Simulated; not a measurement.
# BaCuB2O6, r2SCAN +U: a self-consistent calculation at fixed positions

Program: an electronic-structure code (development build), plane waves with its own PAW datasets. The cell is a known structure type with other elements put in, at an estimated volume. It was generated, and needn't be a real material.

## Input

Lengths are in Å, energies in eV and positions fractional. Keys for the starting density, mixing and convergence are left out.

```yaml
crystal:
  lattice:
    - [2.469251, 4.276868, 0.0]
    - [-2.469251, 4.276868, 0.0]
    - [-2.469251, 1.425619, 5.37227]
  atoms:
    - { symbol: Ba, position: [0.0, 0.0, 0.0] }
    - { symbol: Cu, position: [0.5, 0.0, 0.5], spin: 1.0 }
    - { symbol: B, position: [0.7658, 0.4684, 0.2974] }
    - { symbol: B, position: [0.2342, 0.5316, 0.7026] }
    - { symbol: O, position: [0.0767, 0.2869, 0.2905] }
    - { symbol: O, position: [0.6364, 0.7862, 0.2905] }
    - { symbol: O, position: [0.5774, 0.3459, 0.2905] }
    - { symbol: O, position: [0.9233, 0.7131, 0.7095] }
    - { symbol: O, position: [0.3636, 0.2138, 0.7095] }
    - { symbol: O, position: [0.4226, 0.6541, 0.7095] }
kpoints:
  mp_grid: { grid: [4, 5, 4], shift: [0.5, 0.0, 0.0] }
magnetization:
  spin_polarized: true
scf:
  occupations: { method: fermi_dirac }
hamiltonian:
  pseudopotentials: { kind: paw }
  xc: r2scan
  hubbard:
    projectors: all-electron-ortho-atomic
    sites: [{ species: Cu, l: d, u_eff: 4.1 }, { species: O, l: p, u_eff: 6.2 }]
    double_counting: amf
basis:
  ecutwfc: 500
```

## Result

- Free energy: -16325.6661 eV per cell, -1632.5666 eV per atom (its zero depends on the PAW datasets)
- Energy extrapolated to zero smearing: -16325.6645 eV per cell
- Valence electrons: 71
- k-points at the start of the run: 40 (the crystal's symmetry wasn't imposed)
- Spin: collinear
- Total spin moment of the cell: about 1.0 μB

Electrons near each atom are the smooth valence density's integral over a sphere (radii in Å: Ba 1.40, Cu 1.40, B 1.15, O 0.95). The spheres may overlap, only waves up to 11 Å⁻¹ are summed, and the values aren't ionic charges. The spin moments are the program's own, from other spheres that don't overlap.

| Atom | Electrons | Spin moment, μB |
|---|---|---|
| Ba 1 | 7.33 | 0.00 |
| Cu 2 | 19.83 | 1.18 |
| B 3 | 5.69 | 0.01 |
| B 4 | 5.72 | 0.01 |
| O 5 | 5.72 | -0.42 |
| O 6 | 5.93 | 0.02 |
| O 7 | 5.93 | 0.01 |
| O 8 | 5.92 | 0.13 |
| O 9 | 5.93 | 0.10 |
| O 10 | 5.94 | 0.10 |

Long-wave Fourier components of the smooth valence density, as its integral over the cell times exp(-iG·r), in electrons:

| h k l | d, Å | Re | Im |
|---|---|---|---|
| 0 0 1 | 5.372 | -19.8 | 0.31 |
| 1 1 0 | 4.134 | -17.0 | 0.15 |
| 0 1 1 | 4.134 | -16.9 | -0.11 |
| 1 0 0 | 4.134 | -17.4 | 0.12 |
| 0 1 0 | 3.778 | 11.5 | 0.23 |
| 1 0 -1 | 3.778 | 11.4 | -0.23 |
| 1 1 1 | 3.778 | 11.6 | -0.19 |
| 1 1 -1 | 2.933 | 27.4 | 0.07 |
| 1 0 1 | 2.933 | 27.7 | 0.20 |
| 0 1 2 | 2.933 | 27.4 | -0.16 |
| 0 0 2 | 2.686 | -7.35 | -0.15 |
| 0 1 -1 | 2.574 | -2.34 | 0.02 |
| 1 0 -2 | 2.574 | -1.96 | 0.00 |
| 1 1 2 | 2.574 | -2.34 | -0.09 |

This state isn't known to be the ground state.
